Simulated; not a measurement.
# BaNbO3, a composed functional: a self-consistent calculation at fixed positions

Program: an electronic-structure code (development build), plane waves with its own PAW datasets. The cell matches entry 2002122 of the Crystallography Open Database, at 0.994 times its volume per atom.

## Input

Lengths are in Å, energies in eV and positions fractional. Keys for the starting density, mixing and convergence are left out.

```yaml
crystal:
  lattice:
    - [4.030795, 0.0, 0.0]
    - [0.0, 4.030795, 0.0]
    - [0.0, 0.0, 4.030795]
  atoms:
    - { symbol: Ba, position: [0.5, 0.5, 0.5] }
    - { symbol: Nb, position: [0.0, 0.0, 0.0], spin: 1.0 }
    - { symbol: O, position: [0.0, 0.0, 0.5] }
    - { symbol: O, position: [0.5, 0.0, 0.0] }
    - { symbol: O, position: [0.0, 0.5, 0.0] }
kpoints:
  mp_grid: { grid: [3, 3, 3], shift: [0, 0, 0] }
magnetization:
  spin_polarized: true
scf:
  occupations: { method: fermi_dirac, width: 0.0255 }
hamiltonian:
  pseudopotentials: { kind: paw }
  xc: { exchange: pbe, correlation: pbe, exx: { coeff: 0.072 } }
basis:
  ecutwfc: 420
```

## Result

The hybrid ran on the mesh above. Its free energy and density were then corrected to a 5×5×5 mesh, by adding the change that a PBE run showed between the two meshes.

- Free energy: -12212.1517 eV per cell, -2442.4303 eV per atom (its zero depends on the PAW datasets)
- Valence electrons: 41
- Spin: collinear
- Total spin moment of the cell: about 0.2 μB

Electrons near each atom are the smooth valence density's integral over a sphere (radii in Å: Ba 1.40, Nb 1.40, O 0.95). The spheres may overlap, only waves up to 11 Å⁻¹ are summed, and the values aren't ionic charges. The spin moments are the program's own, from other spheres that don't overlap.

| Atom | Electrons | Spin moment, μB |
|---|---|---|
| Ba 1 | 7.45 | 0.00 |
| Nb 2 | 12.07 | 0.15 |
| O 3 | 5.79 | 0.02 |
| O 4 | 5.79 | 0.02 |
| O 5 | 5.78 | 0.00 |

Long-wave Fourier components of the smooth valence density, as its integral over the cell times exp(-iG·r), in electrons:

| h k l | d, Å | Re | Im |
|---|---|---|---|
| 0 0 1 | 4.031 | 8.55 | 0.00 |
| 0 1 0 | 4.031 | 8.61 | 0.00 |
| 1 0 0 | 4.031 | 8.55 | 0.00 |
| 0 1 1 | 2.850 | 5.09 | 0.00 |
| 0 1 -1 | 2.850 | 5.07 | 0.00 |
| 1 0 1 | 2.850 | 5.05 | 0.00 |
| 1 0 -1 | 2.850 | 5.05 | 0.00 |
| 1 1 0 | 2.850 | 5.07 | 0.00 |
| 1 -1 0 | 2.850 | 5.09 | 0.00 |
| 1 1 1 | 2.327 | -7.99 | 0.00 |
| 1 1 -1 | 2.327 | -8.00 | 0.00 |
| 1 -1 1 | 2.327 | -7.99 | 0.00 |
| 1 -1 -1 | 2.327 | -7.99 | 0.00 |
| 0 0 2 | 2.015 | 13.9 | 0.00 |

This state isn't known to be the ground state.
